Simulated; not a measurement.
# Sn, PBE0: a self-consistent calculation at fixed positions

Program: an electronic-structure code (development build), plane waves with its own PAW datasets. The cell is a known structure type with other elements put in, then strained and with its atoms displaced. It was generated, and needn't be a real material.

## Input

Lengths are in Å, energies in eV and positions fractional. Keys for the starting density, mixing and convergence are left out.

```yaml
crystal:
  lattice:
    - [0.019634, 2.474073, 2.438309]
    - [2.458848, -0.036139, 2.494082]
    - [2.424269, 2.495267, -0.00156]
  atoms:
    - { symbol: Sn, position: [0.918171, 0.077671, 0.091445] }
kpoints:
  mp_grid: { grid: [4, 4, 4], shift: [0, 0, 0] }
magnetization:
  spin_polarized: false
scf:
  occupations: { method: methfessel_paxton, width: 0.1202 }
hamiltonian:
  pseudopotentials: { kind: paw }
  xc: pbe0
basis:
  ecutwfc: 420
```

## Result

The hybrid ran on the mesh above. Its free energy and density were then corrected to a 6×6×6 mesh, by adding the change that a PBE run showed between the two meshes.

- Free energy: -6027.3736 eV per cell, -6027.3736 eV per atom (its zero depends on the PAW datasets)
- Valence electrons: 14
- k-points at the start of the run: 36
- Spin: not polarised

Electrons near each atom are the smooth valence density's integral over a sphere (radii in Å: Sn 1.40). The spheres may overlap, only waves up to 11 Å⁻¹ are summed, and the values aren't ionic charges.

| Atom | Electrons |
|---|---|
| Sn 1 | 12.02 |

Long-wave Fourier components of the smooth valence density, as its integral over the cell times exp(-iG·r), in electrons:

| h k l | d, Å | Re | Im |
|---|---|---|---|
| 0 1 0 | 2.897 | 6.91 | -3.67 |
| 0 0 1 | 2.842 | 6.47 | -4.19 |
| 1 1 1 | 2.842 | 6.57 | -4.01 |
| 1 0 0 | 2.811 | 6.64 | 3.75 |
| 1 0 1 | 2.502 | 6.80 | -0.41 |
| 1 1 0 | 2.466 | 6.70 | 0.17 |
| 0 1 1 | 2.431 | 3.22 | -5.77 |
| 0 1 -1 | 1.777 | 4.43 | 0.38 |
| 1 2 1 | 1.751 | 2.21 | -3.74 |
| 1 -1 0 | 1.749 | 2.33 | 3.65 |
| 1 1 2 | 1.739 | 1.86 | -3.87 |
| 2 1 1 | 1.737 | 4.28 | -0.15 |
| 1 0 -1 | 1.713 | 1.95 | 3.72 |
| 1 -1 1 | 1.518 | 3.07 | 1.40 |

This state isn't known to be the ground state.
